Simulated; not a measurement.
# As2K6, PBE: a self-consistent calculation at fixed positions

Program: an electronic-structure code (development build), plane waves with its own PAW datasets. The cell is a known structure type with other elements put in, at an estimated volume. It was generated, and needn't be a real material.

## Input

Lengths are in Å, energies in eV and positions fractional. Keys for the starting density, mixing and convergence are left out.

```yaml
crystal:
  lattice:
    - [5.595404, 0.0, 0.0]
    - [-2.797702, 4.845765, 0.0]
    - [0.0, 0.0, 9.775311]
  atoms:
    - { symbol: As, position: [0.3333, 0.6667, 0.25] }
    - { symbol: As, position: [0.6666, 0.3333, 0.75] }
    - { symbol: K, position: [0.0, 0.0, 0.25] }
    - { symbol: K, position: [0.0, 0.0, 0.75] }
    - { symbol: K, position: [0.3333, 0.6667, 0.5833] }
    - { symbol: K, position: [0.6666, 0.3333, 0.0833] }
    - { symbol: K, position: [0.3333, 0.6667, 0.9167] }
    - { symbol: K, position: [0.6667, 0.3334, 0.4167] }
kpoints:
  mp_grid: { grid: [4, 4, 2], shift: [0.0, 0.0, 0.5] }
magnetization:
  spin_polarized: false
scf:
  occupations: { method: fermi_dirac }
  lower_state_search: "off"
hamiltonian:
  pseudopotentials: { kind: paw }
  xc: pbe
basis:
  ecutwfc: 420
```

## Result

- Free energy: -18941.3245 eV per cell, -2367.6656 eV per atom (its zero depends on the PAW datasets)
- Energy extrapolated to zero smearing: -18941.3211 eV per cell
- Valence electrons: 84
- k-points at the start of the run: 16
- Spin: not polarised

Electrons near each atom are the smooth valence density's integral over a sphere (radii in Å: As 1.40, K 1.40). The spheres may overlap, only waves up to 11 Å⁻¹ are summed, and the values aren't ionic charges.

| Atom | Electrons |
|---|---|
| As 1 | 13.96 |
| As 2 | 13.96 |
| K 3 | 7.89 |
| K 4 | 7.89 |
| K 5 | 7.88 |
| K 6 | 7.88 |
| K 7 | 7.88 |
| K 8 | 7.88 |

Long-wave Fourier components of the smooth valence density, as its integral over the cell times exp(-iG·r), in electrons:

| h k l | d, Å | Re | Im |
|---|---|---|---|
| 0 0 2 | 4.888 | -26.3 | 0.00 |
| 0 1 0 | 4.846 | -13.1 | 0.00 |
| 1 0 0 | 4.846 | -13.1 | -0.01 |
| 1 -1 0 | 4.846 | -13.1 | -0.01 |
| 0 1 1 | 4.342 | 10.3 | 0.00 |
| 0 1 -1 | 4.342 | -10.3 | 0.00 |
| 1 0 1 | 4.342 | -10.3 | -0.01 |
| 1 0 -1 | 4.342 | 10.3 | 0.00 |
| 1 -1 1 | 4.342 | 10.3 | 0.00 |
| 1 -1 -1 | 4.342 | -10.3 | 0.00 |
| 0 1 2 | 3.441 | -6.02 | 0.00 |
| 0 1 -2 | 3.441 | -6.02 | 0.00 |
| 1 0 2 | 3.441 | -6.01 | 0.01 |
| 1 0 -2 | 3.441 | -6.01 | 0.00 |

This state isn't known to be the ground state.
